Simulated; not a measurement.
# Ba3Si2Ge2, a composed functional: a self-consistent calculation at fixed positions

Program: an electronic-structure code (development build), plane waves with its own PAW datasets. The cell is a known structure type with other elements put in, then strained and with its atoms displaced. It was generated, and needn't be a real material.

## Input

Lengths are in Å, energies in eV and positions fractional. Keys for the starting density, mixing and convergence are left out.

```yaml
crystal:
  lattice:
    - [-0.165999, -0.012402, 5.078072]
    - [4.275073, 0.050636, -0.137347]
    - [2.338393, 10.151225, -2.631593]
  atoms:
    - { symbol: Ba, position: [0.981153, 0.44349, 0.012771] }
    - { symbol: Si, position: [0.361626, 0.600544, 0.756317] }
    - { symbol: Si, position: [0.698261, 0.340234, 0.278613] }
    - { symbol: Ge, position: [0.480932, 0.976072, 0.905637] }
    - { symbol: Ge, position: [0.564977, 0.89012, 0.113723] }
    - { symbol: Ba, position: [0.217029, 0.828611, 0.389845] }
    - { symbol: Ba, position: [0.787141, 0.143022, 0.670534] }
kpoints:
  mp_grid: { grid: [4, 4, 2], shift: [0.5, 0.5, 0.5] }
magnetization:
  spin_polarized: false
scf:
  occupations: { method: fermi_dirac }
  lower_state_search: "off"
hamiltonian:
  pseudopotentials: { kind: paw }
  xc: { exchange: pbe, correlation: pbe }
basis:
  ecutwfc: 420
```

## Result

- Free energy: -27711.7997 eV per cell, -3958.8285 eV per atom (its zero depends on the PAW datasets)
- Energy extrapolated to zero smearing: -27711.7186 eV per cell
- Valence electrons: 66
- k-points at the start of the run: 16
- Spin: not polarised

Electrons near each atom are the smooth valence density's integral over a sphere (radii in Å: Ba 1.40, Si 1.40, Ge 1.40). The spheres may overlap, only waves up to 11 Å⁻¹ are summed, and the values aren't ionic charges.

| Atom | Electrons |
|---|---|
| Ba 1 | 7.41 |
| Si 2 | 3.10 |
| Si 3 | 3.01 |
| Ge 4 | 13.28 |
| Ge 5 | 13.18 |
| Ba 6 | 7.37 |
| Ba 7 | 7.42 |

Long-wave Fourier components of the smooth valence density, as its integral over the cell times exp(-iG·r), in electrons:

| h k l | d, Å | Re | Im |
|---|---|---|---|
| 0 0 1 | 10.117 | 18.7 | 0.18 |
| 0 0 2 | 5.059 | 5.06 | 0.27 |
| 1 0 -1 | 4.922 | -12.3 | 4.84 |
| 1 0 0 | 4.914 | -16.2 | 4.54 |
| 0 1 1 | 4.195 | 14.7 | 5.38 |
| 0 1 0 | 4.156 | 17.9 | 6.99 |
| 1 0 -2 | 4.060 | -13.5 | -1.97 |
| 1 0 1 | 4.046 | -13.7 | 3.79 |
| 0 1 2 | 3.645 | 0.52 | 4.67 |
| 0 1 -1 | 3.569 | 1.25 | 2.37 |
| 1 -1 -1 | 3.374 | -11.1 | 10.5 |
| 0 0 3 | 3.373 | 3.25 | -3.78 |
| 1 -1 -2 | 3.221 | -20.8 | 5.20 |
| 1 -1 0 | 3.181 | -24.3 | 11.0 |

This state isn't known to be the ground state.
